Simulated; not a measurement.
# S6P2Tl2, LDA: a self-consistent calculation at fixed positions

Program: an electronic-structure code (development build), plane waves with its own PAW datasets. The cell is a slab in vacuum. It was generated, and needn't be a real material.

## Input

Lengths are in Å, energies in eV and positions fractional. Keys for the starting density, mixing and convergence are left out.

```yaml
crystal:
  lattice:
    - [6.877735, 0.0, 0.0]
    - [1.090075, 7.090771, 0.0]
    - [0.0, 0.0, 19.84334955]
  atoms:
    - { symbol: S, position: [0.61524, 0.591568, 0.55275054] }
    - { symbol: S, position: [0.831798, 0.819747, 0.44157659] }
    - { symbol: P, position: [0.568101, 0.869685, 0.4958183] }
    - { symbol: P, position: [0.858124, 0.537536, 0.50473313] }
    - { symbol: Tl, position: [0.076146, 0.059389, 0.5716449] }
    - { symbol: Tl, position: [0.35756, 0.365528, 0.4283551] }
    - { symbol: S, position: [0.529229, 0.098448, 0.55782111] }
    - { symbol: S, position: [0.351559, 0.874884, 0.43883218] }
    - { symbol: S, position: [0.895808, 0.306774, 0.43393969] }
    - { symbol: S, position: [0.079622, 0.497764, 0.55725846] }
kpoints:
  mp_grid: { grid: [3, 3, 1], shift: [0.5, 0.0, 0.0] }
magnetization:
  spin_polarized: false
scf:
  occupations: { method: fermi_dirac }
  lower_state_search: "off"
hamiltonian:
  pseudopotentials: { kind: paw }
  xc: lda
efield:
  axis: 3
  dipole_correction: true
basis:
  ecutwfc: 420
```

## Result

- Free energy: -28962.5405 eV per cell, -2896.2540 eV per atom (its zero depends on the PAW datasets)
- Energy extrapolated to zero smearing: -28962.5376 eV per cell
- Valence electrons: 72
- k-points at the start of the run: 5
- Spin: not polarised

Electrons near each atom are the smooth valence density's integral over a sphere (radii in Å: S 1.32, P 1.39, Tl 1.40). The spheres may overlap, only waves up to 11 Å⁻¹ are summed, and the values aren't ionic charges.

| Atom | Electrons |
|---|---|
| S 1 | 5.59 |
| S 2 | 5.33 |
| P 3 | 5.64 |
| P 4 | 5.80 |
| Tl 5 | 11.11 |
| Tl 6 | 11.10 |
| S 7 | 5.34 |
| S 8 | 5.55 |
| S 9 | 5.22 |
| S 10 | 5.62 |

Long-wave Fourier components of the smooth valence density, as its integral over the cell times exp(-iG·r), in electrons:

| h k l | d, Å | Re | Im |
|---|---|---|---|
| 0 0 1 | 19.843 | -65.7 | -0.62 |
| 0 0 2 | 9.922 | 48.7 | 0.93 |
| 0 1 0 | 7.091 | 0.63 | -5.51 |
| 1 0 0 | 6.798 | 1.01 | -3.71 |
| 0 1 1 | 6.677 | -0.95 | 8.84 |
| 0 1 -1 | 6.677 | 0.19 | -0.06 |
| 0 0 3 | 6.614 | -26.2 | -0.75 |
| 1 0 1 | 6.431 | -1.50 | 7.37 |
| 1 0 -1 | 6.431 | 0.13 | -1.85 |
| 0 1 2 | 5.769 | 0.63 | -8.89 |
| 0 1 -2 | 5.769 | -1.16 | 6.05 |
| 1 0 2 | 5.608 | 1.30 | -8.15 |
| 1 0 -2 | 5.608 | -1.60 | 7.65 |
| 1 1 0 | 5.328 | -7.73 | -5.33 |

This state isn't known to be the ground state.
